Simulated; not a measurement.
# Te4Rh6, PBE: a self-consistent calculation at fixed positions

Program: an electronic-structure code (development build), plane waves with its own PAW datasets. The cell is strained, with displaced atoms. It was generated, and needn't be a real material.

## Input

Lengths are in Å, energies in eV and positions fractional. Keys for the starting density, mixing and convergence are left out.

```yaml
crystal:
  lattice:
    - [-7.742226, 0.029346, -0.035199]
    - [0.016913, -0.061296, 3.79373]
    - [-0.015278, 6.257598, 1.793688]
  atoms:
    - { symbol: Te, position: [0.749235, 0.250204, 0.484546] }
    - { symbol: Te, position: [0.244653, 0.762905, 0.499875] }
    - { symbol: Rh, position: [0.938818, 0.668725, 0.677027] }
    - { symbol: Rh, position: [0.069351, 0.346804, 0.321957] }
    - { symbol: Rh, position: [0.439689, 0.354706, 0.320774] }
    - { symbol: Rh, position: [0.56389, 0.662736, 0.676893] }
    - { symbol: Te, position: [0.999968, 0.008799, 0.996318] }
    - { symbol: Te, position: [0.502515, 0.997962, 0.999074] }
    - { symbol: Rh, position: [0.755084, 0.474746, 0.063716] }
    - { symbol: Rh, position: [0.256218, 0.533576, 0.925795] }
kpoints:
  mp_grid: { grid: [3, 5, 3], shift: [0.5, 0.0, 0.5] }
magnetization:
  spin_polarized: false
scf:
  occupations: { method: methfessel_paxton, width: 0.0305 }
  lower_state_search: "off"
hamiltonian:
  pseudopotentials: { kind: paw }
  xc: pbe
basis:
  ecutwfc: 420
```

## Result

- Free energy: -66339.3420 eV per cell, -6633.9342 eV per atom (its zero depends on the PAW datasets)
- Energy extrapolated to zero smearing: -66339.3418 eV per cell
- Valence electrons: 166
- k-points at the start of the run: 23
- Spin: not polarised

Electrons near each atom are the smooth valence density's integral over a sphere (radii in Å: Te 1.40, Rh 1.40). The spheres may overlap, only waves up to 11 Å⁻¹ are summed, and the values aren't ionic charges.

| Atom | Electrons |
|---|---|
| Te 1 | 14.29 |
| Te 2 | 14.33 |
| Rh 3 | 16.33 |
| Rh 4 | 16.37 |
| Rh 5 | 16.34 |
| Rh 6 | 16.31 |
| Te 7 | 14.16 |
| Te 8 | 14.16 |
| Rh 9 | 16.35 |
| Rh 10 | 16.31 |

Long-wave Fourier components of the smooth valence density, as its integral over the cell times exp(-iG·r), in electrons:

| h k l | d, Å | Re | Im |
|---|---|---|---|
| 1 0 0 | 7.742 | 0.05 | -0.17 |
| 0 0 1 | 6.286 | 1.01 | -0.17 |
| 1 0 1 | 4.897 | -7.17 | 0.93 |
| 1 0 -1 | 4.862 | 6.30 | 0.49 |
| 2 0 0 | 3.871 | 10.0 | -0.70 |
| 0 1 0 | 3.664 | -28.8 | 1.54 |
| 0 1 1 | 3.598 | -29.1 | 0.85 |
| 1 -1 0 | 3.325 | -8.38 | 0.44 |
| 2 0 1 | 3.307 | 4.46 | 3.51 |
| 1 1 0 | 3.298 | 10.3 | -0.13 |
| 2 0 -1 | 3.285 | 5.75 | 1.57 |
| 1 -1 -1 | 3.271 | 9.59 | 0.39 |
| 1 1 1 | 3.255 | -10.7 | -1.55 |
| 0 0 2 | 3.143 | 25.5 | 3.11 |

This state isn't known to be the ground state.
